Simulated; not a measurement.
# Cr2Mn2F10, PBE: a self-consistent calculation at fixed positions

Program: an electronic-structure code (development build), plane waves with its own PAW datasets. The cell is disordered. It was generated, and needn't be a real material.

## Input

Lengths are in Å, energies in eV and positions fractional. Keys for the starting density, mixing and convergence are left out.

```yaml
crystal:
  lattice:
    - [6.32495, 1.352662, 1.013657]
    - [1.039113, 6.963089, 1.028234]
    - [-0.0271, -0.169077, 4.904624]
  atoms:
    - { symbol: Cr, position: [0.427215, 0.707536, 0.015081] }
    - { symbol: Cr, position: [0.853299, 0.400677, 0.706152] }
    - { symbol: Mn, position: [0.044569, 0.760708, 0.501348] }
    - { symbol: Mn, position: [0.251093, 0.122501, 0.314436] }
    - { symbol: F, position: [0.256172, 0.345328, 0.778125] }
    - { symbol: F, position: [0.014567, 0.499239, 0.183798] }
    - { symbol: F, position: [0.919337, 0.993505, 0.914477] }
    - { symbol: F, position: [0.663248, 0.83115, 0.319713] }
    - { symbol: F, position: [0.743822, 0.394781, 0.227416] }
    - { symbol: F, position: [0.820489, 0.725283, 0.964098] }
    - { symbol: F, position: [0.438852, 0.503317, 0.601893] }
    - { symbol: F, position: [0.663116, 0.141711, 0.171597] }
    - { symbol: F, position: [0.517048, 0.106288, 0.86333] }
    - { symbol: F, position: [0.737508, 0.117644, 0.552207] }
kpoints:
  mp_grid: { grid: [3, 3, 4], shift: [0.0, 0.5, 0.5] }
magnetization:
  spin_polarized: false
scf:
  occupations: { method: fermi_dirac }
  lower_state_search: "off"
hamiltonian:
  pseudopotentials: { kind: paw }
  xc: pbe
basis:
  ecutwfc: 420
```

## Result

- Free energy: -22601.2693 eV per cell, -1614.3764 eV per atom (its zero depends on the PAW datasets)
- Energy extrapolated to zero smearing: -22600.5317 eV per cell
- Valence electrons: 128
- k-points at the start of the run: 18
- Spin: not polarised

Electrons near each atom are the smooth valence density's integral over a sphere (radii in Å: Cr 1.40, Mn 1.40, F 0.96). The spheres may overlap, only waves up to 11 Å⁻¹ are summed, and the values aren't ionic charges.

| Atom | Electrons |
|---|---|
| Cr 1 | 12.35 |
| Cr 2 | 12.31 |
| Mn 3 | 13.47 |
| Mn 4 | 13.46 |
| F 5 | 6.51 |
| F 6 | 6.53 |
| F 7 | 6.50 |
| F 8 | 6.53 |
| F 9 | 6.54 |
| F 10 | 6.51 |
| F 11 | 6.53 |
| F 12 | 6.43 |
| F 13 | 6.46 |
| F 14 | 6.47 |

Long-wave Fourier components of the smooth valence density, as its integral over the cell times exp(-iG·r), in electrons:

| h k l | d, Å | Re | Im |
|---|---|---|---|
| 0 1 0 | 6.609 | -1.90 | -1.77 |
| 1 0 0 | 6.056 | 3.70 | 12.1 |
| 1 1 0 | 5.557 | -4.23 | 4.76 |
| 0 0 1 | 4.848 | 0.40 | -3.48 |
| 0 1 1 | 4.032 | 4.31 | -5.71 |
| 1 0 1 | 4.007 | -14.5 | 7.72 |
| 1 1 1 | 3.969 | -14.4 | 0.94 |
| 1 -1 0 | 3.837 | -7.27 | -4.87 |
| 0 1 -1 | 3.797 | -3.52 | 15.1 |
| 1 0 -1 | 3.596 | -9.20 | 2.49 |
| 1 2 0 | 3.465 | -9.21 | 22.3 |
| 1 1 -1 | 3.403 | 4.03 | -17.3 |
| 0 2 0 | 3.304 | -6.91 | -7.30 |
| 2 1 0 | 3.221 | -9.09 | 12.7 |

This state isn't known to be the ground state.
